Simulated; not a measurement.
# Zr4O4Se4, r2SCAN: a self-consistent calculation at fixed positions

Program: an electronic-structure code (development build), plane waves with its own PAW datasets. The cell is a known structure type with other elements put in, then strained and with its atoms displaced. It was generated, and needn't be a real material.

## Input

Lengths are in Å, energies in eV and positions fractional. Keys for the starting density, mixing and convergence are left out.

```yaml
crystal:
  lattice:
    - [5.720556, -0.087766, -0.104514]
    - [-0.087766, 5.934026, 0.130192]
    - [-0.104514, 0.130192, 5.91854]
  atoms:
    - { symbol: Zr, position: [0.301279, 0.313009, 0.304401] }
    - { symbol: Zr, position: [0.183284, 0.701433, 0.818178] }
    - { symbol: Zr, position: [0.806921, 0.203787, 0.690792] }
    - { symbol: Zr, position: [0.690018, 0.820699, 0.183564] }
    - { symbol: O, position: [0.914532, 0.908217, 0.920982] }
    - { symbol: O, position: [0.574633, 0.070909, 0.427594] }
    - { symbol: O, position: [0.429205, 0.557888, 0.075997] }
    - { symbol: O, position: [0.074246, 0.435155, 0.566136] }
    - { symbol: Se, position: [0.566713, 0.566392, 0.585132] }
    - { symbol: Se, position: [0.912991, 0.448084, 0.071468] }
    - { symbol: Se, position: [0.074602, 0.937382, 0.443793] }
    - { symbol: Se, position: [0.408095, 0.0874, 0.93146] }
kpoints:
  mp_grid: { grid: [3, 3, 3], shift: [0.0, 0.0, 0.5] }
magnetization:
  spin_polarized: false
scf:
  occupations: { method: fermi_dirac }
  lower_state_search: "off"
hamiltonian:
  pseudopotentials: { kind: paw }
  xc: r2scan
basis:
  ecutwfc: 500
```

## Result

- Free energy: -40986.0909 eV per cell, -3415.5076 eV per atom (its zero depends on the PAW datasets)
- Energy extrapolated to zero smearing: -40986.0908 eV per cell
- Valence electrons: 136
- k-points at the start of the run: 14
- Spin: not polarised

Electrons near each atom are the smooth valence density's integral over a sphere (radii in Å: Zr 1.40, O 0.95, Se 1.40). The spheres may overlap, only waves up to 11 Å⁻¹ are summed, and the values aren't ionic charges.

| Atom | Electrons |
|---|---|
| Zr 1 | 10.03 |
| Zr 2 | 10.03 |
| Zr 3 | 9.96 |
| Zr 4 | 9.96 |
| O 5 | 5.76 |
| O 6 | 5.70 |
| O 7 | 5.74 |
| O 8 | 5.70 |
| Se 9 | 15.30 |
| Se 10 | 15.36 |
| Se 11 | 15.36 |
| Se 12 | 15.32 |

Long-wave Fourier components of the smooth valence density, as its integral over the cell times exp(-iG·r), in electrons:

| h k l | d, Å | Re | Im |
|---|---|---|---|
| 0 1 0 | 5.928 | -1.59 | -0.59 |
| 0 0 1 | 5.912 | 0.98 | 1.87 |
| 1 0 0 | 5.716 | 0.37 | -0.50 |
| 0 1 1 | 4.279 | -2.59 | -0.03 |
| 1 0 -1 | 4.183 | -1.04 | 1.50 |
| 1 -1 0 | 4.176 | 2.53 | -6.61 |
| 0 1 -1 | 4.098 | -1.03 | 0.29 |
| 1 1 0 | 4.056 | -0.62 | -1.05 |
| 1 0 1 | 4.039 | -0.72 | -0.06 |
| 1 -1 -1 | 3.504 | -22.0 | 9.71 |
| 1 1 1 | 3.352 | -22.4 | 18.7 |
| 1 1 -1 | 3.337 | -24.3 | -16.5 |
| 1 -1 1 | 3.324 | -16.7 | -17.1 |
| 0 2 0 | 2.964 | 22.7 | -0.39 |

This state isn't known to be the ground state.
